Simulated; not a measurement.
# Eu4Tb2Sb2, PBE: a self-consistent calculation at fixed positions

Program: an electronic-structure code (development build), plane waves with its own PAW datasets. The cell is a known structure type with other elements put in, at an estimated volume. It was generated, and needn't be a real material.

## Input

Lengths are in Å, energies in eV and positions fractional. Keys for the starting density, mixing and convergence are left out.

```yaml
crystal:
  lattice:
    - [2.20470723, 3.81866303, 0.0]
    - [-2.20470723, 3.81866303, 0.0]
    - [0.0, -5.09155071, 14.68128874]
  atoms:
    - { symbol: Eu, position: [0.23728, 0.23728, 0.35592], spin: 7.0 }
    - { symbol: Eu, position: [0.23728, 0.23728, 0.85592], spin: -7.0 }
    - { symbol: Eu, position: [0.76272, 0.76272, 0.14408], spin: 7.0 }
    - { symbol: Eu, position: [0.76272, 0.76272, 0.64408], spin: -7.0 }
    - { symbol: Tb, position: [0.0, 0.0, 0.0], spin: 6.0 }
    - { symbol: Tb, position: [0.0, 0.0, 0.5], spin: -6.0 }
    - { symbol: Sb, position: [0.5, 0.5, 0.25] }
    - { symbol: Sb, position: [0.5, 0.5, 0.75] }
kpoints:
  mp_grid: { grid: [5, 5, 2], shift: [0.0, 0.0, 0.0] }
magnetization:
  spin_polarized: true
scf:
  occupations: { method: fermi_dirac }
hamiltonian:
  pseudopotentials: { kind: paw }
  xc: pbe
basis:
  ecutwfc: 420
```

## Result

- Free energy: -67923.3899 eV per cell, -8490.4237 eV per atom (its zero depends on the PAW datasets)
- Energy extrapolated to zero smearing: -67923.0325 eV per cell
- Valence electrons: 136
- k-points at the start of the run: 18
- Spin: collinear
- Total spin moment of the cell: about 0.0 μB

Electrons near each atom are the smooth valence density's integral over a sphere (radii in Å: Eu 1.40, Tb 1.40, Sb 1.40). The spheres may overlap, only waves up to 11 Å⁻¹ are summed, and the values aren't ionic charges. The spin moments are the program's own, from other spheres that don't overlap.

| Atom | Electrons | Spin moment, μB |
|---|---|---|
| Eu 1 | 14.93 | 6.70 |
| Eu 2 | 14.93 | -6.70 |
| Eu 3 | 14.93 | 6.74 |
| Eu 4 | 14.93 | -6.74 |
| Tb 5 | 16.78 | 5.80 |
| Tb 6 | 16.78 | -5.80 |
| Sb 7 | 13.39 | -0.07 |
| Sb 8 | 13.39 | 0.07 |

Long-wave Fourier components of the smooth valence density, as its integral over the cell times exp(-iG·r), in electrons:

| h k l | d, Å | Re | Im |
|---|---|---|---|
| 0 0 2 | 7.341 | -7.41 | -0.01 |
| 0 1 0 | 3.763 | 9.19 | 0.02 |
| 1 0 0 | 3.763 | 9.19 | 0.02 |
| 1 1 -2 | 3.763 | 9.19 | -0.02 |
| 0 0 4 | 3.670 | 7.15 | -0.02 |
| 0 1 -2 | 3.608 | 2.43 | 0.02 |
| 1 0 -2 | 3.608 | 2.43 | 0.02 |
| 1 1 0 | 3.608 | 2.42 | -0.02 |
| 1 1 -4 | 3.138 | 80.3 | -0.01 |
| 0 1 2 | 3.138 | 80.3 | 0.01 |
| 1 0 2 | 3.138 | 80.3 | 0.01 |
| 0 1 -4 | 2.885 | 19.8 | 0.02 |
| 1 0 -4 | 2.885 | 19.8 | 0.02 |
| 1 1 2 | 2.885 | 19.8 | -0.02 |

This state isn't known to be the ground state. An open f shell has many self-consistent states, and a run often ends in a higher one.
